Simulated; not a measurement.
# BaAg2P2, PBE with spin-orbit coupling: a self-consistent calculation at fixed positions

Program: an electronic-structure code (development build), plane waves with its own PAW datasets. The cell is a known structure type with other elements put in, at an estimated volume. It was generated, and needn't be a real material.

## Input

Lengths are in Å, energies in eV and positions fractional. Keys for the starting density, mixing and convergence are left out.

```yaml
crystal:
  lattice:
    - [0.0, 4.513516, 0.0]
    - [4.513516, 0.0, 0.0]
    - [2.256758, 2.256758, -5.328548]
  atoms:
    - { symbol: Ba, position: [0.0, 0.0, 0.0] }
    - { symbol: Ag, position: [0.75, 0.25, 0.5] }
    - { symbol: Ag, position: [0.25, 0.75, 0.5] }
    - { symbol: P, position: [0.3842, 0.3842, 0.2316] }
    - { symbol: P, position: [0.6158, 0.6158, 0.7684] }
kpoints:
  mp_grid: { grid: [4, 4, 4], shift: [0.0, 0.0, 0.5] }
magnetization:
  noncollinear: true
  spin_orbit: true
scf:
  occupations: { method: methfessel_paxton, width: 0.0938 }
hamiltonian:
  pseudopotentials: { kind: paw_fr }
  xc: pbe
basis:
  ecutwfc: 420
```

## Result

- Free energy: -22653.7397 eV per cell, -4530.7479 eV per atom (its zero depends on the PAW datasets)
- Energy extrapolated to zero smearing: -22653.7386 eV per cell
- Valence electrons: 58
- k-points at the start of the run: 64 (the crystal's symmetry wasn't imposed)
- Spin: spinor wavefunctions, with every site's spin moment under 0.01 μB

Electrons near each atom are the smooth valence density's integral over a sphere (radii in Å: Ba 1.40, Ag 1.40, P 1.39). The spheres may overlap, only waves up to 11 Å⁻¹ are summed, and the values aren't ionic charges.

| Atom | Electrons |
|---|---|
| Ba 1 | 7.39 |
| Ag 2 | 18.09 |
| Ag 3 | 18.09 |
| P 4 | 4.43 |
| P 5 | 4.43 |

Long-wave Fourier components of the smooth valence density, as its integral over the cell times exp(-iG·r), in electrons:

| h k l | d, Å | Re | Im |
|---|---|---|---|
| 0 0 1 | 5.329 | -25.3 | 0.00 |
| 0 1 0 | 4.156 | 1.00 | 0.00 |
| 0 1 1 | 4.156 | 1.00 | 0.00 |
| 1 0 0 | 4.156 | 1.00 | 0.00 |
| 1 0 1 | 4.156 | 1.00 | 0.00 |
| 1 1 1 | 3.192 | -18.6 | 0.00 |
| 1 -1 0 | 3.192 | -18.6 | 0.00 |
| 0 1 2 | 2.792 | 4.68 | 0.00 |
| 0 1 -1 | 2.792 | 4.68 | 0.00 |
| 1 0 2 | 2.792 | 4.68 | 0.00 |
| 1 0 -1 | 2.792 | 4.68 | 0.00 |
| 1 1 0 | 2.738 | 26.7 | 0.00 |
| 1 1 2 | 2.738 | 26.7 | 0.00 |
| 1 -1 1 | 2.738 | 26.7 | 0.00 |

This state isn't known to be the ground state.
